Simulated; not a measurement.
# EuN, PBE: a self-consistent calculation at fixed positions

Program: an electronic-structure code (development build), plane waves with its own PAW datasets. The cell matches entry 9008631 of the Crystallography Open Database, at 1.024 times its volume per atom.

## Input

Lengths are in Å, energies in eV and positions fractional. Keys for the starting density, mixing and convergence are left out.

```yaml
crystal:
  lattice:
    - [0.0, 2.526766, 2.526766]
    - [2.526766, 0.0, 2.526766]
    - [2.526766, 2.526766, 0.0]
  atoms:
    - { symbol: Eu, position: [0.0, 0.0, 0.0] }
    - { symbol: "N", position: [0.5, 0.5, 0.5] }
kpoints:
  mp_grid: { grid: [6, 6, 6], shift: [0.0, 0.0, 0.0] }
magnetization:
  spin_polarized: false
scf:
  occupations: { method: fermi_dirac }
  lower_state_search: "off"
hamiltonian:
  pseudopotentials: { kind: paw }
  xc: pbe
basis:
  ecutwfc: 420
```

## Result

- Free energy: -9146.6266 eV per cell, -4573.3133 eV per atom (its zero depends on the PAW datasets)
- Energy extrapolated to zero smearing: -9146.2556 eV per cell
- Valence electrons: 22
- k-points at the start of the run: 16
- Spin: not polarised

Electrons near each atom are the smooth valence density's integral over a sphere (radii in Å: Eu 1.40, N 1.02). The spheres may overlap, only waves up to 11 Å⁻¹ are summed, and the values aren't ionic charges.

| Atom | Electrons |
|---|---|
| Eu 1 | 14.80 |
| N 2 | 4.72 |

Long-wave Fourier components of the smooth valence density, as its integral over the cell times exp(-iG·r), in electrons:

| h k l | d, Å | Re | Im |
|---|---|---|---|
| 0 0 1 | 2.918 | 5.96 | 0.00 |
| 0 1 0 | 2.918 | 5.96 | 0.00 |
| 1 0 0 | 2.918 | 5.96 | 0.00 |
| 1 1 1 | 2.918 | 5.96 | 0.00 |
| 0 1 1 | 2.527 | 11.0 | 0.00 |
| 1 0 1 | 2.527 | 11.0 | 0.00 |
| 1 1 0 | 2.527 | 11.0 | 0.00 |
| 0 1 -1 | 1.787 | 6.31 | 0.00 |
| 1 0 -1 | 1.787 | 6.31 | 0.00 |
| 1 1 2 | 1.787 | 6.31 | 0.00 |
| 1 2 1 | 1.787 | 6.31 | 0.00 |
| 1 -1 0 | 1.787 | 6.31 | 0.00 |
| 2 1 1 | 1.787 | 6.31 | 0.00 |
| 0 1 2 | 1.524 | 2.29 | 0.00 |

This state isn't known to be the ground state.
